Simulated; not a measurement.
# CrF3K, PBE: a self-consistent calculation at fixed positions

Program: an electronic-structure code (development build), plane waves with its own PAW datasets. The cell is a known structure type with other elements put in, at an estimated volume. It was generated, and needn't be a real material.

## Input

Lengths are in Å, energies in eV and positions fractional. Keys for the starting density, mixing and convergence are left out.

```yaml
crystal:
  lattice:
    - [4.30094281, 0.0, 0.0]
    - [0.0, 4.30094281, 0.0]
    - [0.0, 0.0, 4.30094281]
  atoms:
    - { symbol: Cr, position: [0.0, 0.0, 0.0], spin: 4.0 }
    - { symbol: F, position: [0.5, 0.0, 0.0] }
    - { symbol: F, position: [0.0, 0.5, 0.0] }
    - { symbol: F, position: [0.0, 0.0, 0.5] }
    - { symbol: K, position: [0.5, 0.5, 0.5] }
kpoints:
  mp_grid: { grid: [4, 4, 4], shift: [0.0, 0.0, 0.0] }
magnetization:
  spin_polarized: true
scf:
  occupations: { method: fermi_dirac, width: 0.0103 }
hamiltonian:
  pseudopotentials: { kind: paw }
  xc: pbe
basis:
  ecutwfc: 420
```

## Result

- Free energy: -7344.5995 eV per cell, -1468.9199 eV per atom (its zero depends on the PAW datasets)
- Energy extrapolated to zero smearing: -7344.5973 eV per cell
- Valence electrons: 44
- k-points at the start of the run: 10
- Spin: collinear
- Total spin moment of the cell: about 4.0 μB

Electrons near each atom are the smooth valence density's integral over a sphere (radii in Å: Cr 1.40, F 0.96, K 1.40). The spheres may overlap, only waves up to 11 Å⁻¹ are summed, and the values aren't ionic charges. The spin moments are the program's own, from other spheres that don't overlap.

| Atom | Electrons | Spin moment, μB |
|---|---|---|
| Cr 1 | 13.04 | 3.29 |
| F 2 | 6.69 | 0.02 |
| F 3 | 6.69 | 0.02 |
| F 4 | 6.69 | 0.02 |
| K 5 | 7.80 | 0.00 |

Long-wave Fourier components of the smooth valence density, as its integral over the cell times exp(-iG·r), in electrons:

| h k l | d, Å | Re | Im |
|---|---|---|---|
| 0 0 1 | 4.301 | 11.0 | 0.00 |
| 0 1 0 | 4.301 | 11.0 | 0.00 |
| 1 0 0 | 4.301 | 11.0 | 0.00 |
| 0 1 1 | 3.041 | 8.98 | 0.00 |
| 0 1 -1 | 3.041 | 8.98 | 0.00 |
| 1 0 1 | 3.041 | 8.98 | 0.00 |
| 1 0 -1 | 3.041 | 8.98 | 0.00 |
| 1 1 0 | 3.041 | 8.98 | 0.00 |
| 1 -1 0 | 3.041 | 8.98 | 0.00 |
| 1 1 1 | 2.483 | -10.5 | 0.00 |
| 1 1 -1 | 2.483 | -10.5 | 0.00 |
| 1 -1 1 | 2.483 | -10.5 | 0.00 |
| 1 -1 -1 | 2.483 | -10.5 | 0.00 |
| 0 0 2 | 2.151 | 23.5 | 0.00 |

This state isn't known to be the ground state.
